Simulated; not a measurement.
# Tb2SeO2, r2SCAN: a self-consistent calculation at fixed positions

Program: an electronic-structure code (development build), plane waves with its own PAW datasets. The cell is a crystal's, with a point defect. It was generated, and needn't be a real material.

## Input

Lengths are in Å, energies in eV and positions fractional. Keys for the starting density, mixing and convergence are left out.

```yaml
crystal:
  lattice:
    - [4.030321, -0.010991, 0.026001]
    - [-0.010991, 3.978333, -0.042114]
    - [0.045431, -0.073585, 6.996237]
  atoms:
    - { symbol: Tb, position: [0.242097, 0.260417, 0.18665] }
    - { symbol: Tb, position: [0.753195, 0.726259, 0.808623] }
    - { symbol: Se, position: [0.751229, 0.756895, 0.369362] }
    - { symbol: O, position: [0.768489, 0.25567, 0.994058] }
    - { symbol: O, position: [0.249588, 0.75214, 0.00124] }
kpoints:
  mp_grid: { grid: [5, 5, 3], shift: [0.5, 0.0, 0.5] }
magnetization:
  spin_polarized: false
scf:
  occupations: { method: fermi_dirac }
  lower_state_search: standard
hamiltonian:
  pseudopotentials: { kind: paw }
  xc: r2scan
basis:
  ecutwfc: 500
```

## Result

- Free energy: -26526.9710 eV per cell, -5305.3942 eV per atom (its zero depends on the PAW datasets)
- Energy extrapolated to zero smearing: -26526.9488 eV per cell
- Valence electrons: 66
- k-points at the start of the run: 38
- Spin: not polarised

Electrons near each atom are the smooth valence density's integral over a sphere (radii in Å: Tb 1.40, Se 1.40, O 0.95). The spheres may overlap, only waves up to 11 Å⁻¹ are summed, and the values aren't ionic charges.

| Atom | Electrons |
|---|---|
| Tb 1 | 16.65 |
| Tb 2 | 16.66 |
| Se 3 | 15.05 |
| O 4 | 5.65 |
| O 5 | 5.65 |

Long-wave Fourier components of the smooth valence density, as its integral over the cell times exp(-iG·r), in electrons:

| h k l | d, Å | Re | Im |
|---|---|---|---|
| 0 0 1 | 6.995 | 14.1 | -10.7 |
| 1 0 0 | 4.030 | 1.67 | 12.9 |
| 0 1 0 | 3.978 | -2.50 | 12.7 |
| 1 0 1 | 3.511 | -14.4 | -9.03 |
| 0 0 2 | 3.497 | -9.09 | 11.8 |
| 0 1 -1 | 3.489 | 13.1 | -7.23 |
| 1 0 -1 | 3.473 | 16.0 | -8.24 |
| 0 1 1 | 3.427 | -15.9 | -9.88 |
| 1 -1 0 | 2.838 | 23.6 | 0.03 |
| 1 1 0 | 2.824 | -23.7 | -1.42 |
| 1 0 2 | 2.658 | -24.9 | -1.30 |
| 0 1 -2 | 2.654 | 25.5 | -0.88 |
| 1 -1 1 | 2.652 | -4.43 | -7.47 |
| 1 0 -2 | 2.625 | 24.5 | -1.10 |

This state isn't known to be the ground state.
